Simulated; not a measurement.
# Dy4Ge4Al2, r2SCAN +U: a self-consistent calculation at fixed positions

Program: an electronic-structure code (development build), plane waves with its own PAW datasets. The cell matches entry 2208444 of the Crystallography Open Database, at 0.996 times its volume per atom.

## Input

Lengths are in Å, energies in eV and positions fractional. Keys for the starting density, mixing and convergence are left out.

```yaml
crystal:
  lattice:
    - [7.01002922, 0.0, 0.0]
    - [0.0, 7.01002922, 0.0]
    - [0.0, 0.0, 4.2855158]
  atoms:
    - { symbol: Dy, position: [0.17662, 0.67662, 0.5], spin: 5.0 }
    - { symbol: Dy, position: [0.32338, 0.17662, 0.5], spin: -5.0 }
    - { symbol: Dy, position: [0.82338, 0.32338, 0.5], spin: 5.0 }
    - { symbol: Dy, position: [0.67662, 0.82338, 0.5], spin: -5.0 }
    - { symbol: Ge, position: [0.6275, 0.1275, 0.0] }
    - { symbol: Ge, position: [0.8725, 0.6275, 0.0] }
    - { symbol: Ge, position: [0.3725, 0.8725, 0.0] }
    - { symbol: Ge, position: [0.1275, 0.3725, 0.0] }
    - { symbol: Al, position: [0.0, 0.0, 0.0] }
    - { symbol: Al, position: [0.5, 0.5, 0.0] }
kpoints:
  mp_grid: { grid: [3, 3, 4], shift: [0.0, 0.0, 0.0] }
magnetization:
  spin_polarized: true
scf:
  occupations: { method: fermi_dirac }
hamiltonian:
  pseudopotentials: { kind: paw }
  xc: r2scan
  hubbard:
    projectors: all-electron-ortho-atomic
    sites: [{ species: Dy, l: f, u_eff: 4.95 }]
basis:
  ecutwfc: 500
```

## Result

- Free energy: -60771.8119 eV per cell, -6077.1812 eV per atom (its zero depends on the PAW datasets)
- Energy extrapolated to zero smearing: -60771.7451 eV per cell
- Valence electrons: 142
- k-points at the start of the run: 19 (the crystal's symmetry wasn't imposed)
- Spin: collinear
- Total spin moment of the cell: about 0.0 μB

Electrons near each atom are the smooth valence density's integral over a sphere (radii in Å: Dy 1.40, Ge 1.40, Al 1.40). The spheres may overlap, only waves up to 11 Å⁻¹ are summed, and the values aren't ionic charges. The spin moments are the program's own, from other spheres that don't overlap.

| Atom | Electrons | Spin moment, μB |
|---|---|---|
| Dy 1 | 17.77 | 5.09 |
| Dy 2 | 17.77 | -5.08 |
| Dy 3 | 17.77 | 5.08 |
| Dy 4 | 17.77 | -5.08 |
| Ge 5 | 13.20 | 0.01 |
| Ge 6 | 13.20 | -0.01 |
| Ge 7 | 13.20 | 0.01 |
| Ge 8 | 13.20 | -0.01 |
| Al 9 | 1.89 | 0.00 |
| Al 10 | 1.89 | 0.00 |

Long-wave Fourier components of the smooth valence density, as the integral over the cell of the density times exp(-iG·r), in electrons:

| h k l | d, Å | Re | Im |
|---|---|---|---|
| 1 1 0 | 4.957 | -32.9 | 0.00 |
| 1 -1 0 | 4.957 | -32.9 | 0.00 |
| 0 0 1 | 4.285 | -13.1 | 0.00 |
| 0 2 0 | 3.505 | -33.0 | 0.00 |
| 2 0 0 | 3.505 | -33.0 | 0.00 |
| 1 1 1 | 3.242 | -7.94 | -0.01 |
| 1 1 -1 | 3.242 | -7.93 | 0.00 |
| 1 -1 1 | 3.242 | -7.93 | 0.00 |
| 1 -1 -1 | 3.242 | -7.93 | 0.00 |
| 1 2 0 | 3.135 | -7.96 | 0.00 |
| 1 -2 0 | 3.135 | 7.97 | 0.00 |
| 2 1 0 | 3.135 | 7.96 | 0.00 |
| 2 -1 0 | 3.135 | -7.97 | 0.00 |
| 0 2 1 | 2.713 | 27.1 | 0.01 |

A later search on this cell and these settings reached a lower state, so the state above isn't the ground state. An open f shell has many self-consistent states, and a run often ends in a higher one.
